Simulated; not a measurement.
# Mg2Pb2Rh, PBE: a self-consistent calculation at fixed positions

Program: an electronic-structure code (development build), plane waves with its own PAW datasets. The cell is a known structure type with other elements put in, at an estimated volume. It was generated, and needn't be a real material.

## Input

Lengths are in Å, energies in eV and positions fractional. Keys for the starting density, mixing and convergence are left out.

```yaml
crystal:
  lattice:
    - [2.254465, 3.904848, 0.0]
    - [-2.254465, 3.904848, 0.0]
    - [0.0, 0.0, 7.321053]
  atoms:
    - { symbol: Mg, position: [0.3333, 0.3334, 0.6299] }
    - { symbol: Mg, position: [0.6667, 0.6666, 0.3701] }
    - { symbol: Pb, position: [0.3333, 0.3334, 0.2422] }
    - { symbol: Pb, position: [0.6667, 0.6666, 0.7578] }
    - { symbol: Rh, position: [0.0, 0.0, 0.0] }
kpoints:
  mp_grid: { grid: [5, 5, 3], shift: [0.0, 0.0, 0.5] }
magnetization:
  spin_polarized: false
scf:
  occupations: { method: fermi_dirac, width: 0.0184 }
  lower_state_search: "off"
hamiltonian:
  pseudopotentials: { kind: paw }
  xc: pbe
basis:
  ecutwfc: 420
```

## Result

- Free energy: -34061.0997 eV per cell, -6812.2199 eV per atom (its zero depends on the PAW datasets)
- Energy extrapolated to zero smearing: -34061.0974 eV per cell
- Valence electrons: 65
- k-points at the start of the run: 24
- Spin: not polarised

Electrons near each atom are the smooth valence density's integral over a sphere (radii in Å: Mg 1.40, Pb 1.40, Rh 1.40). The spheres may overlap, only waves up to 11 Å⁻¹ are summed, and the values aren't ionic charges.

| Atom | Electrons |
|---|---|
| Mg 1 | 9.01 |
| Mg 2 | 9.01 |
| Pb 3 | 12.13 |
| Pb 4 | 12.13 |
| Rh 5 | 15.81 |

Long-wave Fourier components of the smooth valence density, as its integral over the cell times exp(-iG·r), in electrons:

| h k l | d, Å | Re | Im |
|---|---|---|---|
| 0 0 1 | 7.321 | 4.32 | 0.00 |
| 1 0 0 | 3.905 | -4.42 | 0.00 |
| 1 1 0 | 3.905 | -4.42 | 0.00 |
| 0 1 0 | 3.905 | -4.44 | 0.00 |
| 0 0 2 | 3.660 | -6.38 | 0.00 |
| 1 0 1 | 3.445 | 11.3 | 0.00 |
| 1 0 -1 | 3.445 | 21.9 | 0.00 |
| 1 1 1 | 3.445 | 21.9 | 0.00 |
| 1 1 -1 | 3.445 | 11.3 | 0.00 |
| 0 1 1 | 3.445 | 11.3 | 0.00 |
| 0 1 -1 | 3.445 | 21.9 | 0.00 |
| 1 0 2 | 2.671 | 3.88 | 0.00 |
| 1 0 -2 | 2.671 | 29.0 | 0.00 |
| 1 1 2 | 2.671 | 29.0 | 0.00 |

This state isn't known to be the ground state.
